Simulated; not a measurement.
# Ni2Hg2O6, r2SCAN: a self-consistent calculation at fixed positions

Program: an electronic-structure code (development build), plane waves with its own PAW datasets. The cell is a known structure type with other elements put in, at an estimated volume. It was generated, and needn't be a real material.

## Input

Lengths are in Å, energies in eV and positions fractional. Keys for the starting density, mixing and convergence are left out.

```yaml
crystal:
  lattice:
    - [3.7144021, 3.7144021, 0.0]
    - [0.0, 3.7144021, 3.7144021]
    - [3.7144021, 0.0, 3.7144021]
  atoms:
    - { symbol: Ni, position: [0.0, 0.0, 0.0] }
    - { symbol: Ni, position: [0.5, 0.5, 0.5] }
    - { symbol: Hg, position: [0.25, 0.25, 0.25] }
    - { symbol: Hg, position: [0.75, 0.75, 0.75] }
    - { symbol: O, position: [0.0, 0.5, 0.0] }
    - { symbol: O, position: [0.5, 0.0, 0.5] }
    - { symbol: O, position: [0.0, 0.0, 0.5] }
    - { symbol: O, position: [0.5, 0.5, 0.0] }
    - { symbol: O, position: [0.0, 0.5, 0.5] }
    - { symbol: O, position: [0.5, 0.0, 0.0] }
kpoints:
  mp_grid: { grid: [4, 4, 4], shift: [0.0, 0.0, 0.0] }
magnetization:
  spin_polarized: true
scf:
  occupations: { method: fermi_dirac }
hamiltonian:
  pseudopotentials: { kind: paw }
  xc: r2scan
basis:
  ecutwfc: 500
```

## Result

- Free energy: -42730.7022 eV per cell, -4273.0702 eV per atom (its zero depends on the PAW datasets)
- Energy extrapolated to zero smearing: -42730.6496 eV per cell
- Valence electrons: 112
- k-points at the start of the run: 36 (the crystal's symmetry wasn't imposed)
- Spin: collinear
- Total spin moment of the cell: about 3.4 μB

Electrons near each atom are the smooth valence density's integral over a sphere (radii in Å: Ni 1.38, Hg 1.40, O 0.95). The spheres may overlap, only waves up to 11 Å⁻¹ are summed, and the values aren't ionic charges. The spin moments are the program's own, from other spheres that don't overlap.

| Atom | Electrons | Spin moment, μB |
|---|---|---|
| Ni 1 | 16.68 | 1.54 |
| Ni 2 | 16.68 | 1.54 |
| Hg 3 | 20.64 | 0.00 |
| Hg 4 | 20.64 | 0.00 |
| O 5 | 5.90 | 0.03 |
| O 6 | 5.90 | 0.03 |
| O 7 | 5.90 | 0.03 |
| O 8 | 5.90 | 0.03 |
| O 9 | 5.89 | 0.06 |
| O 10 | 5.89 | 0.06 |

Long-wave Fourier components of the smooth valence density, as its integral over the cell times exp(-iG·r), in electrons:

| h k l | d, Å | Re | Im |
|---|---|---|---|
| 1 0 1 | 3.714 | -9.23 | 0.00 |
| 1 1 0 | 3.714 | -9.23 | 0.00 |
| 0 1 1 | 3.714 | -9.23 | 0.00 |
| 0 1 -1 | 2.627 | 38.6 | 0.00 |
| 1 -1 0 | 2.627 | 38.7 | 0.00 |
| 2 1 1 | 2.627 | 38.8 | 0.00 |
| 1 0 -1 | 2.627 | 38.7 | 0.00 |
| 1 1 2 | 2.627 | 38.7 | 0.00 |
| 1 2 1 | 2.627 | 38.7 | 0.00 |
| 0 2 0 | 2.144 | 25.0 | 0.00 |
| 2 0 0 | 2.144 | 25.0 | 0.00 |
| 2 2 2 | 2.144 | 25.0 | 0.00 |
| 0 0 2 | 2.144 | 25.0 | 0.00 |
| 2 0 2 | 1.857 | 50.2 | 0.00 |

This state isn't known to be the ground state.
